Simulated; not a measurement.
# C2PtRbCs, PBE: a self-consistent calculation at fixed positions

Program: an electronic-structure code (development build), plane waves with its own PAW datasets. The cell is a crystal's, with a point defect. It was generated, and needn't be a real material.

## Input

Lengths are in Å, energies in eV and positions fractional. Keys for the starting density, mixing and convergence are left out.

```yaml
crystal:
  lattice:
    - [5.310945, -0.133756, 0.129891]
    - [-2.771308, 4.7995, -0.115609]
    - [0.1264, -0.056929, 5.347528]
  atoms:
    - { symbol: C, position: [0.021194, 0.010065, 0.373335] }
    - { symbol: C, position: [0.008202, 0.007106, 0.628932] }
    - { symbol: Pt, position: [0.972362, 0.008073, 0.028355] }
    - { symbol: Rb, position: [0.332611, 0.680214, 0.312041] }
    - { symbol: Cs, position: [0.697629, 0.350669, 0.729134] }
kpoints:
  mp_grid: { grid: [4, 4, 4], shift: [0.5, 0.5, 0.5] }
magnetization:
  spin_polarized: false
scf:
  occupations: { method: fermi_dirac }
  lower_state_search: "off"
hamiltonian:
  pseudopotentials: { kind: paw }
  xc: pbe
basis:
  ecutwfc: 420
```

## Result

- Free energy: -21962.6487 eV per cell, -4392.5297 eV per atom (its zero depends on the PAW datasets)
- Energy extrapolated to zero smearing: -21962.6486 eV per cell
- Valence electrons: 44
- k-points at the start of the run: 32
- Spin: not polarised

Electrons near each atom are the smooth valence density's integral over a sphere (radii in Å: C 1.06, Pt 1.40, Rb 1.40, Cs 1.40). The spheres may overlap, only waves up to 11 Å⁻¹ are summed, and the values aren't ionic charges.

| Atom | Electrons |
|---|---|
| C 1 | 4.21 |
| C 2 | 4.00 |
| Pt 3 | 17.25 |
| Rb 4 | 7.48 |
| Cs 5 | 6.72 |

Long-wave Fourier components of the smooth valence density, as its integral over the cell times exp(-iG·r), in electrons:

| h k l | d, Å | Re | Im |
|---|---|---|---|
| 0 0 1 | 5.342 | 6.94 | -2.83 |
| 0 1 0 | 4.728 | 15.3 | 0.10 |
| 1 -1 0 | 4.724 | 14.1 | 3.60 |
| 1 0 0 | 4.531 | 15.8 | 1.66 |
| 1 -1 1 | 3.634 | 17.4 | 0.01 |
| 0 1 -1 | 3.575 | 2.26 | 0.85 |
| 1 0 1 | 3.510 | 1.82 | 2.51 |
| 0 1 1 | 3.506 | 16.7 | -4.24 |
| 1 -1 -1 | 3.451 | 2.12 | 3.36 |
| 1 0 -1 | 3.404 | 16.3 | 4.59 |
| 1 -2 0 | 2.769 | 19.8 | 3.47 |
| 0 0 2 | 2.671 | 4.29 | -1.57 |
| 1 1 0 | 2.653 | 18.8 | -0.33 |
| 2 -1 0 | 2.651 | 18.1 | 2.90 |

This state isn't known to be the ground state.
